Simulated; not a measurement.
# Sc8Pt4, PBE: a self-consistent calculation at fixed positions

Program: an electronic-structure code (development build), plane waves with its own PAW datasets. The cell matches entry 2106085 of the Crystallography Open Database, at 1.017 times its volume per atom.

## Input

Lengths are in Å, energies in eV and positions fractional. Keys for the starting density, mixing and convergence are left out.

```yaml
crystal:
  lattice:
    - [6.62825, 0.0, 0.0]
    - [0.0, 4.515696, 0.0]
    - [0.0, 0.0, 8.251126]
  atoms:
    - { symbol: Sc, position: [0.983, 0.25, 0.675] }
    - { symbol: Sc, position: [0.517, 0.75, 0.175] }
    - { symbol: Sc, position: [0.483, 0.25, 0.825] }
    - { symbol: Sc, position: [0.017, 0.75, 0.325] }
    - { symbol: Sc, position: [0.852, 0.25, 0.074] }
    - { symbol: Sc, position: [0.648, 0.75, 0.574] }
    - { symbol: Sc, position: [0.352, 0.25, 0.426] }
    - { symbol: Sc, position: [0.148, 0.75, 0.926] }
    - { symbol: Pt, position: [0.257, 0.25, 0.103] }
    - { symbol: Pt, position: [0.243, 0.75, 0.603] }
    - { symbol: Pt, position: [0.757, 0.25, 0.397] }
    - { symbol: Pt, position: [0.743, 0.75, 0.897] }
kpoints:
  mp_grid: { grid: [3, 4, 2], shift: [0.5, 0.0, 0.0] }
magnetization:
  spin_polarized: false
scf:
  occupations: { method: fermi_dirac }
  lower_state_search: "off"
hamiltonian:
  pseudopotentials: { kind: paw }
  xc: pbe
basis:
  ecutwfc: 420
```

## Result

- Free energy: -67190.4382 eV per cell, -5599.2032 eV per atom (its zero depends on the PAW datasets)
- Energy extrapolated to zero smearing: -67190.2286 eV per cell
- Valence electrons: 160
- k-points at the start of the run: 12
- Spin: not polarised

Electrons near each atom are the smooth valence density's integral over a sphere (radii in Å: Sc 1.40, Pt 1.40). The spheres may overlap, only waves up to 11 Å⁻¹ are summed, and the values aren't ionic charges.

| Atom | Electrons |
|---|---|
| Sc 1 | 9.48 |
| Sc 2 | 9.48 |
| Sc 3 | 9.48 |
| Sc 4 | 9.48 |
| Sc 5 | 9.67 |
| Sc 6 | 9.67 |
| Sc 7 | 9.67 |
| Sc 8 | 9.67 |
| Pt 9 | 17.07 |
| Pt 10 | 17.07 |
| Pt 11 | 17.07 |
| Pt 12 | 17.07 |

Long-wave Fourier components of the smooth valence density, as its integral over the cell times exp(-iG·r), in electrons:

| h k l | d, Å | Re | Im |
|---|---|---|---|
| 1 0 1 | 5.167 | 0.86 | 0.00 |
| 1 0 -1 | 5.167 | 0.86 | 0.00 |
| 0 0 2 | 4.126 | 15.4 | 0.00 |
| 0 1 1 | 3.961 | -18.7 | 0.00 |
| 0 1 -1 | 3.961 | 18.7 | 0.00 |
| 1 0 2 | 3.502 | -26.8 | 0.00 |
| 1 0 -2 | 3.502 | 26.8 | 0.00 |
| 1 1 1 | 3.400 | -19.9 | 0.00 |
| 1 1 -1 | 3.400 | -19.9 | 0.00 |
| 1 -1 1 | 3.400 | 19.9 | 0.00 |
| 1 -1 -1 | 3.400 | 19.9 | 0.00 |
| 2 0 0 | 3.314 | -28.5 | 0.00 |
| 2 0 1 | 3.075 | 8.61 | 0.00 |
| 2 0 -1 | 3.075 | -8.61 | 0.00 |

This state isn't known to be the ground state.
